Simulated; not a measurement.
# Ni4Pr2, r2SCANh: a self-consistent calculation at fixed positions

Program: an electronic-structure code (development build), plane waves with its own PAW datasets. The cell is a known structure type with other elements put in, at an estimated volume. It was generated, and needn't be a real material.

## Input

Lengths are in Å, energies in eV and positions fractional. Keys for the starting density, mixing and convergence are left out.

```yaml
crystal:
  lattice:
    - [0.0, 3.688674, 3.688674]
    - [3.688674, 0.0, 3.688674]
    - [3.688674, 3.688674, 0.0]
  atoms:
    - { symbol: Ni, position: [0.625, 0.625, 0.625] }
    - { symbol: Ni, position: [0.125, 0.625, 0.625] }
    - { symbol: Ni, position: [0.625, 0.625, 0.125] }
    - { symbol: Ni, position: [0.625, 0.125, 0.625] }
    - { symbol: Pr, position: [0.0, 0.0, 0.0] }
    - { symbol: Pr, position: [0.25, 0.25, 0.25] }
kpoints:
  mp_grid: { grid: [3, 3, 3], shift: [0, 0, 0] }
magnetization:
  spin_polarized: false
scf:
  occupations: { method: fermi_dirac }
hamiltonian:
  pseudopotentials: { kind: paw }
  xc: r2scanh
basis:
  ecutwfc: 500
```

## Result

The hybrid ran on the mesh above. Its free energy and density were then corrected to a 4×4×4 mesh, by adding the change that an r2SCAN run showed between the two meshes.

- Free energy: -37270.1130 eV per cell, -6211.6855 eV per atom (its zero depends on the PAW datasets)
- Valence electrons: 98
- Spin: not polarised

Electrons near each atom are the smooth valence density's integral over a sphere (radii in Å: Ni 1.38, Pr 1.40). The spheres may overlap, only waves up to 11 Å⁻¹ are summed, and the values aren't ionic charges.

| Atom | Electrons |
|---|---|
| Ni 1 | 17.65 |
| Ni 2 | 17.65 |
| Ni 3 | 17.65 |
| Ni 4 | 17.65 |
| Pr 5 | 10.55 |
| Pr 6 | 10.55 |

Long-wave Fourier components of the smooth valence density, as its integral over the cell times exp(-iG·r), in electrons:

| h k l | d, Å | Re | Im |
|---|---|---|---|
| 0 0 1 | 4.259 | -13.8 | 13.8 |
| 0 1 0 | 4.259 | -13.8 | 13.8 |
| 1 0 0 | 4.259 | -13.8 | 13.8 |
| 1 1 1 | 4.259 | -13.8 | -13.8 |
| 0 1 -1 | 2.608 | 8.81 | 0.00 |
| 1 0 -1 | 2.608 | 8.85 | -0.02 |
| 1 1 2 | 2.608 | 8.85 | -0.02 |
| 1 2 1 | 2.608 | 8.85 | 0.02 |
| 1 -1 0 | 2.608 | 8.85 | 0.02 |
| 2 1 1 | 2.608 | 8.81 | 0.00 |
| 0 1 2 | 2.224 | 19.3 | 19.3 |
| 0 2 1 | 2.224 | 19.3 | 19.3 |
| 1 0 2 | 2.224 | 19.4 | 19.3 |
| 1 1 -1 | 2.224 | 19.3 | -19.4 |

This state isn't known to be the ground state.
